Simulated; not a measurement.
# Cd4As3La, PBE: a self-consistent calculation at fixed positions

Program: an electronic-structure code (development build), plane waves with its own PAW datasets. The cell is a known structure type with other elements put in, then strained and with its atoms displaced. It was generated, and needn't be a real material.

## Input

Lengths are in Å, energies in eV and positions fractional. Keys for the starting density, mixing and convergence are left out.

```yaml
crystal:
  lattice:
    - [2.092181, 3.754569, -0.023503]
    - [-2.202069, 3.818013, -0.116949]
    - [0.286786, -2.741273, 11.568894]
  atoms:
    - { symbol: Cd, position: [0.082227, 0.103888, 0.276212] }
    - { symbol: Cd, position: [0.889683, 0.886384, 0.735339] }
    - { symbol: Cd, position: [0.334109, 0.314635, 0.89911] }
    - { symbol: Cd, position: [0.761578, 0.650268, 0.092542] }
    - { symbol: As, position: [0.212624, 0.264988, 0.684744] }
    - { symbol: As, position: [0.777094, 0.76789, 0.322662] }
    - { symbol: As, position: [0.030355, 0.967908, 0.007292] }
    - { symbol: La, position: [0.474801, 0.550789, 0.497323] }
kpoints:
  mp_grid: { grid: [5, 5, 2], shift: [0.5, 0.0, 0.0] }
magnetization:
  spin_polarized: false
scf:
  occupations: { method: fermi_dirac }
  lower_state_search: "off"
hamiltonian:
  pseudopotentials: { kind: paw }
  xc: pbe
basis:
  ecutwfc: 420
```

## Result

- Free energy: -53837.4442 eV per cell, -6729.6805 eV per atom (its zero depends on the PAW datasets)
- Energy extrapolated to zero smearing: -53837.3855 eV per cell
- Valence electrons: 136
- k-points at the start of the run: 26
- Spin: not polarised

Electrons near each atom are the smooth valence density's integral over a sphere (radii in Å: Cd 1.40, As 1.40, La 1.40). The spheres may overlap, only waves up to 11 Å⁻¹ are summed, and the values aren't ionic charges.

| Atom | Electrons |
|---|---|
| Cd 1 | 18.91 |
| Cd 2 | 18.97 |
| Cd 3 | 18.88 |
| Cd 4 | 18.84 |
| As 5 | 14.39 |
| As 6 | 14.29 |
| As 7 | 14.17 |
| La 8 | 8.20 |

Long-wave Fourier components of the smooth valence density, as its integral over the cell times exp(-iG·r), in electrons:

| h k l | d, Å | Re | Im |
|---|---|---|---|
| 0 0 1 | 11.508 | 19.0 | 0.45 |
| 0 0 2 | 5.754 | -17.7 | 2.98 |
| 0 0 3 | 3.836 | 32.0 | -5.32 |
| 1 1 -1 | 3.776 | 32.3 | 7.16 |
| 0 1 -1 | 3.734 | -15.9 | 1.43 |
| 0 1 0 | 3.733 | 14.9 | 3.05 |
| 1 0 0 | 3.674 | 28.7 | 1.37 |
| 1 1 0 | 3.668 | -19.0 | 6.03 |
| 1 0 -1 | 3.592 | -13.0 | 6.74 |
| 1 1 -2 | 3.512 | 29.5 | -5.86 |
| 1 0 1 | 3.414 | 23.9 | -5.47 |
| 0 1 -2 | 3.395 | -32.5 | -0.46 |
| 0 1 1 | 3.392 | 16.4 | -1.74 |
| 1 1 1 | 3.268 | -36.8 | 1.38 |

This state isn't known to be the ground state.
